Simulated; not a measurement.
# PdH3EuMgCe, r2SCAN +U: a self-consistent calculation at fixed positions

Program: an electronic-structure code (development build), plane waves with its own PAW datasets. The cell is a stack of two films. It was generated, and needn't be a real material.

## Input

Lengths are in Å, energies in eV and positions fractional. Keys for the starting density, mixing and convergence are left out.

```yaml
crystal:
  lattice:
    - [3.818127, -0.021607, -0.032047]
    - [0.021607, -3.73637, -0.000433]
    - [-0.068767, 0.00093, 8.198431]
  atoms:
    - { symbol: Pd, position: [0.028309, 0.309128, 0.340678], spin: 1.0 }
    - { symbol: H, position: [0.085336, 0.749979, 0.339294], spin: 0.0 }
    - { symbol: H, position: [0.569497, 0.227489, 0.345656], spin: 0.0 }
    - { symbol: H, position: [0.069721, 0.234463, 0.117448], spin: 0.0 }
    - { symbol: Eu, position: [0.578604, 0.756299, 0.111041], spin: -7.0 }
    - { symbol: Mg, position: [0.884812, 0.636165, 0.884586], spin: 0.0 }
    - { symbol: Ce, position: [0.402109, 0.080615, 0.641944], spin: 1.0 }
kpoints:
  mp_grid: { grid: [5, 5, 3], shift: [0.5, 0.5, 0.0] }
magnetization:
  spin_polarized: true
scf:
  occupations: { method: fermi_dirac }
hamiltonian:
  pseudopotentials: { kind: paw }
  xc: r2scan
  hubbard:
    projectors: all-electron-ortho-atomic
    sites:
      - { species: Ce, l: f, u_eff: 4.0 }
      - { species: Eu, l: f, u_eff: 4.27 }
      - { species: Pd, l: d, u_eff: 2.3 }
basis:
  ecutwfc: 500
```

## Result

- Free energy: -24328.0787 eV per cell, -3475.4398 eV per atom (its zero depends on the PAW datasets)
- Energy extrapolated to zero smearing: -24328.0390 eV per cell
- Valence electrons: 60
- k-points at the start of the run: 38
- Spin: collinear
- Total spin moment of the cell: about -5.9 μB

Electrons near each atom are the smooth valence density's integral over a sphere (radii in Å: Pd 1.40, H 0.66, Eu 1.40, Mg 1.40, Ce 1.40). The spheres may overlap, only waves up to 11 Å⁻¹ are summed, and the values aren't ionic charges. The spin moments are the program's own, from other spheres that don't overlap.

| Atom | Electrons | Spin moment, μB |
|---|---|---|
| Pd 1 | 17.55 | 0.01 |
| H 2 | 0.66 | 0.01 |
| H 3 | 0.64 | 0.01 |
| H 4 | 0.63 | 0.03 |
| Eu 5 | 15.01 | -6.69 |
| Mg 6 | 9.29 | -0.04 |
| Ce 7 | 9.28 | 1.09 |

Long-wave Fourier components of the smooth valence density, as its integral over the cell times exp(-iG·r), in electrons:

| h k l | d, Å | Re | Im |
|---|---|---|---|
| 0 0 1 | 8.198 | 2.93 | -12.1 |
| 0 0 2 | 4.099 | -4.94 | 3.00 |
| 1 0 0 | 3.817 | 4.61 | 4.28 |
| 0 1 0 | 3.736 | -4.03 | 0.98 |
| 1 0 -1 | 3.483 | -7.02 | 15.7 |
| 1 0 1 | 3.439 | -6.31 | 5.87 |
| 0 1 -1 | 3.400 | 1.50 | 16.1 |
| 0 1 1 | 3.400 | -9.10 | 24.1 |
| 1 0 -2 | 2.817 | -3.62 | -22.9 |
| 1 0 2 | 2.771 | -5.49 | 27.7 |
| 0 1 -2 | 2.761 | -10.1 | 18.4 |
| 0 1 2 | 2.761 | 11.0 | -5.05 |
| 0 0 3 | 2.732 | 6.60 | -2.73 |
| 1 1 0 | 2.686 | -20.0 | -15.6 |

This state isn't known to be the ground state. An open f shell has many self-consistent states, and a run often ends in a higher one.
